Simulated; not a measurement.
# P4Cs2Eu2, a composed functional: a self-consistent calculation at fixed positions

Program: an electronic-structure code (development build), plane waves with its own PAW datasets. The cell is a known structure type with other elements put in, at an estimated volume. It was generated, and needn't be a real material.

## Input

Lengths are in Å, energies in eV and positions fractional. Keys for the starting density, mixing and convergence are left out.

```yaml
crystal:
  lattice:
    - [1.968792, 3.410046, 0.0]
    - [-1.968792, 3.410046, 0.0]
    - [0.0, 0.0, 14.817468]
  atoms:
    - { symbol: P, position: [0.3333, 0.3334, 0.43] }
    - { symbol: P, position: [0.6666, 0.6667, 0.93] }
    - { symbol: P, position: [0.3333, 0.3334, 0.07] }
    - { symbol: P, position: [0.6667, 0.6667, 0.57] }
    - { symbol: Cs, position: [0.6667, 0.6666, 0.25] }
    - { symbol: Cs, position: [0.3334, 0.3333, 0.75] }
    - { symbol: Eu, position: [0.0, 0.0, 0.5] }
    - { symbol: Eu, position: [0.0, 0.0, 0.0] }
kpoints:
  mp_grid: { grid: [5, 5, 2], shift: [0.0, 0.0, 0.5] }
magnetization:
  spin_polarized: false
scf:
  occupations: { method: fermi_dirac }
  lower_state_search: standard
hamiltonian:
  pseudopotentials: { kind: paw }
  xc: { exchange: r2scan, correlation: pbe }
basis:
  ecutwfc: 500
```

## Result

- Free energy: -31953.9353 eV per cell, -3994.2419 eV per atom (its zero depends on the PAW datasets)
- Energy extrapolated to zero smearing: -31953.9040 eV per cell
- Valence electrons: 72
- k-points at the start of the run: 25
- Spin: not polarised

Electrons near each atom are the smooth valence density's integral over a sphere (radii in Å: P 1.39, Cs 1.40, Eu 1.40). The spheres may overlap, only waves up to 11 Å⁻¹ are summed, and the values aren't ionic charges.

| Atom | Electrons |
|---|---|
| P 1 | 4.78 |
| P 2 | 4.78 |
| P 3 | 4.78 |
| P 4 | 4.78 |
| Cs 5 | 6.73 |
| Cs 6 | 6.73 |
| Eu 7 | 15.35 |
| Eu 8 | 15.35 |

Long-wave Fourier components of the smooth valence density, as its integral over the cell times exp(-iG·r), in electrons:

| h k l | d, Å | Re | Im |
|---|---|---|---|
| 0 0 2 | 7.409 | 27.0 | 0.00 |
| 0 0 4 | 3.704 | 28.8 | 0.00 |
| 1 0 0 | 3.410 | 12.8 | 0.00 |
| 0 1 0 | 3.410 | 12.8 | 0.00 |
| 1 1 0 | 3.410 | 12.8 | 0.00 |
| 1 0 1 | 3.323 | 2.96 | 0.00 |
| 1 0 -1 | 3.323 | -2.97 | 0.00 |
| 0 1 1 | 3.323 | 2.97 | 0.00 |
| 0 1 -1 | 3.323 | -2.97 | 0.00 |
| 1 1 1 | 3.323 | -2.97 | 0.00 |
| 1 1 -1 | 3.323 | 2.97 | 0.00 |
| 1 0 2 | 3.098 | 20.4 | 0.00 |
| 1 0 -2 | 3.098 | 20.4 | 0.00 |
| 0 1 2 | 3.098 | 20.4 | 0.00 |

This state isn't known to be the ground state.
